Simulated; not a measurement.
# SnNbRh, r2SCAN: a self-consistent calculation at fixed positions

Program: an electronic-structure code (development build), plane waves with its own PAW datasets. The cell is a slab in vacuum. It was generated, and needn't be a real material.

## Input

Lengths are in Å, energies in eV and positions fractional. Keys for the starting density, mixing and convergence are left out.

```yaml
crystal:
  lattice:
    - [4.39533, 0.0, 0.0]
    - [-2.158321, 3.772462, 0.0]
    - [0.0, 0.0, 14.434333]
  atoms:
    - { symbol: Sn, position: [0.36971, 0.452172, 0.207216], spin: 0.0 }
    - { symbol: Nb, position: [0.752544, 0.168869, 0.148464], spin: 1.0 }
    - { symbol: Rh, position: [0.455535, 0.512735, 0.017642], spin: -1.0 }
kpoints:
  mp_grid: { grid: [5, 5, 1], shift: [0.0, 0.0, 0.0] }
magnetization:
  spin_polarized: true
scf:
  occupations: { method: fermi_dirac }
hamiltonian:
  pseudopotentials: { kind: paw }
  xc: r2scan
basis:
  ecutwfc: 500
```

## Result

- Free energy: -17011.9686 eV per cell, -5670.6562 eV per atom (its zero depends on the PAW datasets)
- Energy extrapolated to zero smearing: -17011.9340 eV per cell
- Valence electrons: 44
- k-points at the start of the run: 13
- Spin: collinear
- Total spin moment of the cell: about 0.0 μB

Electrons near each atom are the smooth valence density's integral over a sphere (radii in Å: Sn 1.40, Nb 1.40, Rh 1.40). The spheres may overlap, only waves up to 11 Å⁻¹ are summed, and the values aren't ionic charges. The spin moments are the program's own, from other spheres that don't overlap.

| Atom | Electrons | Spin moment, μB |
|---|---|---|
| Sn 1 | 12.56 | 0.00 |
| Nb 2 | 11.12 | 0.02 |
| Rh 3 | 15.87 | -0.03 |

Long-wave Fourier components of the smooth valence density, as its integral over the cell times exp(-iG·r), in electrons:

| h k l | d, Å | Re | Im |
|---|---|---|---|
| 0 0 1 | 14.434 | 27.6 | -25.1 |
| 0 0 2 | 7.217 | 1.18 | -20.8 |
| 0 0 3 | 4.811 | -3.82 | -0.41 |
| 1 0 0 | 3.815 | -18.6 | -2.27 |
| 1 -1 0 | 3.781 | 13.0 | 13.3 |
| 0 1 0 | 3.772 | -17.7 | -9.08 |
| 1 0 1 | 3.688 | -14.1 | 7.12 |
| 1 0 -1 | 3.688 | -12.9 | -7.96 |
| 1 -1 1 | 3.657 | 17.8 | 4.28 |
| 1 -1 -1 | 3.657 | 1.25 | 11.7 |
| 0 1 1 | 3.650 | -20.5 | 3.03 |
| 0 1 -1 | 3.650 | -4.04 | -11.0 |
| 0 0 4 | 3.609 | 8.96 | 7.30 |
| 1 0 2 | 3.373 | -2.72 | 5.96 |

This state isn't known to be the ground state.
